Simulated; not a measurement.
# BPrPt3, r2SCAN: a self-consistent calculation at fixed positions

Program: an electronic-structure code (development build), plane waves with its own PAW datasets. The cell is a known structure type with other elements put in, then strained and with its atoms displaced. It was generated, and needn't be a real material.

## Input

Lengths are in Å, energies in eV and positions fractional. Keys for the starting density, mixing and convergence are left out.

```yaml
crystal:
  lattice:
    - [4.544219, 0.043472, 0.004324]
    - [0.043472, 4.447083, 0.013692]
    - [0.004324, 0.013692, 4.598448]
  atoms:
    - { symbol: B, position: [0.468082, 0.488576, 0.48559] }
    - { symbol: Pr, position: [0.015468, 0.999842, 0.992313], spin: 2.0 }
    - { symbol: Pt, position: [0.985151, 0.496142, 0.494291] }
    - { symbol: Pt, position: [0.455248, 0.976506, 0.504499] }
    - { symbol: Pt, position: [0.495502, 0.499763, 0.003141] }
kpoints:
  mp_grid: { grid: [4, 4, 4], shift: [0.0, 0.0, 0.0] }
magnetization:
  spin_polarized: true
scf:
  occupations: { method: fermi_dirac }
hamiltonian:
  pseudopotentials: { kind: paw }
  xc: r2scan
basis:
  ecutwfc: 500
```

## Result

- Free energy: -44718.7619 eV per cell, -8943.7524 eV per atom (its zero depends on the PAW datasets)
- Energy extrapolated to zero smearing: -44718.6790 eV per cell
- Valence electrons: 70
- k-points at the start of the run: 36
- Spin: collinear
- Total spin moment of the cell: about 2.1 μB

Electrons near each atom are the smooth valence density's integral over a sphere (radii in Å: B 1.15, Pr 1.40, Pt 1.40). The spheres may overlap, only waves up to 11 Å⁻¹ are summed, and the values aren't ionic charges. The spin moments are the program's own, from other spheres that don't overlap.

| Atom | Electrons | Spin moment, μB |
|---|---|---|
| B 1 | 2.88 | -0.01 |
| Pr 2 | 10.35 | 2.13 |
| Pt 3 | 16.97 | -0.03 |
| Pt 4 | 17.01 | -0.03 |
| Pt 5 | 16.96 | -0.04 |

Long-wave Fourier components of the smooth valence density, as its integral over the cell times exp(-iG·r), in electrons:

| h k l | d, Å | Re | Im |
|---|---|---|---|
| 0 0 1 | 4.598 | -7.77 | -0.16 |
| 1 0 0 | 4.544 | -7.26 | -4.33 |
| 0 1 0 | 4.446 | -7.89 | 1.58 |
| 1 0 1 | 3.235 | -4.41 | 1.45 |
| 1 0 -1 | 3.229 | -4.67 | 1.57 |
| 1 1 0 | 3.209 | -2.99 | -6.05 |
| 0 1 1 | 3.206 | -4.01 | 0.09 |
| 0 1 -1 | 3.187 | -3.88 | -2.73 |
| 1 -1 0 | 3.148 | -3.98 | -2.42 |
| 1 1 1 | 2.639 | 31.3 | 4.65 |
| 1 1 -1 | 2.625 | 30.9 | 4.60 |
| 1 -1 -1 | 2.601 | 31.4 | 1.56 |
| 1 -1 1 | 2.594 | 31.4 | 1.54 |
| 0 0 2 | 2.299 | 28.0 | 0.27 |

This state isn't known to be the ground state. An open f shell has many self-consistent states, and a run often ends in a higher one.
